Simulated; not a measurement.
# Tl2S4Cr2, PBE +U: a self-consistent calculation at fixed positions

Program: an electronic-structure code (development build), plane waves with its own PAW datasets. The cell matches entry 1530653 of the Crystallography Open Database, at 1.015 times its volume per atom.

## Input

Lengths are in Å, energies in eV and positions fractional. Keys for the starting density, mixing and convergence are left out.

```yaml
crystal:
  lattice:
    - [1.777804, 3.07925, 0.0]
    - [5.333414, -3.07925, 0.0]
    - [-1.777805, 1.026413, 7.343036]
  atoms:
    - { symbol: Tl, position: [0.0, 0.1667, 0.5001] }
    - { symbol: Tl, position: [0.5, 0.6667, 0.5001] }
    - { symbol: S, position: [0.0, 0.39, 0.17] }
    - { symbol: S, position: [0.5, 0.89, 0.17] }
    - { symbol: Cr, position: [0.0, 0.0, 0.0] }
    - { symbol: Cr, position: [0.5, 0.5, 0.0] }
    - { symbol: S, position: [0.0, 0.61, 0.83] }
    - { symbol: S, position: [0.5, 0.11, 0.83] }
kpoints:
  mp_grid: { grid: [5, 3, 3], shift: [0.0, 0.0, 0.0] }
magnetization:
  spin_polarized: true
scf:
  occupations: { method: fermi_dirac }
hamiltonian:
  pseudopotentials: { kind: paw }
  xc: pbe
  hubbard:
    projectors: all-electron-ortho-atomic
    sites:
      - { species: Cr, l: d, u_eff: 4.93 }
      - { species: S, l: p, u_eff: 0.0 }
    v: [{ species: [Cr, S], l: [d, p], v: 1.1, r_cut: 2.883 }]
basis:
  ecutwfc: 420
```

## Result

- Free energy: -33252.8061 eV per cell, -4156.6008 eV per atom (its zero depends on the PAW datasets)
- Energy extrapolated to zero smearing: -33252.7942 eV per cell
- Valence electrons: 78
- k-points at the start of the run: 15
- Spin: collinear
- Total spin moment of the cell: about 6.0 μB

Electrons near each atom are the smooth valence density's integral over a sphere (radii in Å: Tl 1.40, S 1.32, Cr 1.40). The spheres may overlap, only waves up to 11 Å⁻¹ are summed, and the values aren't ionic charges. The spin moments are the program's own, from other spheres that don't overlap.

| Atom | Electrons | Spin moment, μB |
|---|---|---|
| Tl 1 | 11.18 | 0.00 |
| Tl 2 | 11.18 | 0.00 |
| S 3 | 5.43 | -0.13 |
| S 4 | 5.43 | -0.13 |
| Cr 5 | 13.44 | 2.91 |
| Cr 6 | 13.44 | 2.91 |
| S 7 | 5.44 | -0.12 |
| S 8 | 5.44 | -0.12 |

Long-wave Fourier components of the smooth valence density, as its integral over the cell times exp(-iG·r), in electrons:

| h k l | d, Å | Re | Im |
|---|---|---|---|
| 0 0 1 | 7.343 | 13.1 | 0.02 |
| 0 0 2 | 3.671 | 29.8 | -0.02 |
| 1 1 0 | 3.050 | 17.4 | -12.2 |
| 1 -1 0 | 3.050 | 17.4 | 12.2 |
| 0 2 -1 | 3.050 | 17.4 | 12.2 |
| 1 1 -1 | 2.966 | 13.7 | 11.9 |
| 1 -1 1 | 2.966 | 13.7 | -11.9 |
| 0 2 0 | 2.966 | 13.7 | -11.9 |
| 1 1 1 | 2.688 | 3.27 | 10.6 |
| 1 -1 -1 | 2.688 | 3.27 | -10.6 |
| 0 2 -2 | 2.688 | 3.27 | -10.6 |
| 0 2 1 | 2.524 | 29.1 | 9.75 |
| 1 1 -2 | 2.524 | 29.1 | -9.75 |
| 1 -1 2 | 2.524 | 29.1 | 9.75 |

This state isn't known to be the ground state.
